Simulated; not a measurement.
# PbMoCl3, HSE06: a self-consistent calculation at fixed positions

Program: an electronic-structure code (development build), plane waves with its own PAW datasets. The cell is a known structure type with other elements put in, then strained and with its atoms displaced. It was generated, and needn't be a real material.

## Input

Lengths are in Å, energies in eV and positions fractional. Keys for the starting density, mixing and convergence are left out.

```yaml
crystal:
  lattice:
    - [4.641293, -0.029637, 0.00803]
    - [-0.029637, 4.762415, -0.013197]
    - [0.008582, -0.014104, 5.025754]
  atoms:
    - { symbol: Pb, position: [0.027608, 0.939275, 0.952022] }
    - { symbol: Mo, position: [0.553728, 0.45339, 0.506015], spin: 2.0 }
    - { symbol: Cl, position: [0.516907, 0.472938, 0.119773] }
    - { symbol: Cl, position: [0.455563, 0.939193, 0.598099] }
    - { symbol: Cl, position: [0.004408, 0.475758, 0.67934] }
kpoints:
  mp_grid: { grid: [4, 4, 4], shift: [0, 0, 0] }
magnetization:
  spin_polarized: true
scf:
  occupations: { method: fermi_dirac }
hamiltonian:
  pseudopotentials: { kind: paw }
  xc: hse06
basis:
  ecutwfc: 420
```

## Result

- Free energy: -20106.8425 eV per cell, -4021.3685 eV per atom (its zero depends on the PAW datasets)
- Energy extrapolated to zero smearing: -20106.8163 eV per cell
- Valence electrons: 49
- k-points at the start of the run: 36
- Spin: collinear
- Total spin moment of the cell: about 1.5 μB

Electrons near each atom are the smooth valence density's integral over a sphere (radii in Å: Pb 1.40, Mo 1.40, Cl 1.28). The spheres may overlap, only waves up to 11 Å⁻¹ are summed, and the values aren't ionic charges. The spin moments are the program's own, from other spheres that don't overlap.

| Atom | Electrons | Spin moment, μB |
|---|---|---|
| Pb 1 | 11.91 | -0.09 |
| Mo 2 | 13.26 | 0.89 |
| Cl 3 | 6.72 | 0.09 |
| Cl 4 | 6.37 | 0.00 |
| Cl 5 | 6.45 | 0.02 |

Long-wave Fourier components of the smooth valence density, as its integral over the cell times exp(-iG·r), in electrons:

| h k l | d, Å | Re | Im |
|---|---|---|---|
| 0 0 1 | 5.026 | -3.65 | 7.88 |
| 0 1 0 | 4.762 | -6.11 | 1.08 |
| 1 0 0 | 4.641 | -4.87 | 0.77 |
| 0 1 -1 | 3.466 | 13.3 | 0.66 |
| 0 1 1 | 3.447 | 9.94 | 7.40 |
| 1 0 1 | 3.415 | 16.0 | 3.36 |
| 1 0 -1 | 3.404 | 13.2 | -9.41 |
| 1 -1 0 | 3.345 | 9.87 | -9.39 |
| 1 1 0 | 3.303 | 13.4 | -1.42 |
| 1 -1 1 | 2.793 | 5.70 | -5.04 |
| 1 -1 -1 | 2.776 | 5.90 | 4.42 |
| 1 1 -1 | 2.762 | 3.64 | 7.70 |
| 1 1 1 | 2.758 | 5.90 | -0.56 |
| 0 0 2 | 2.513 | 10.7 | -4.11 |

This state isn't known to be the ground state.
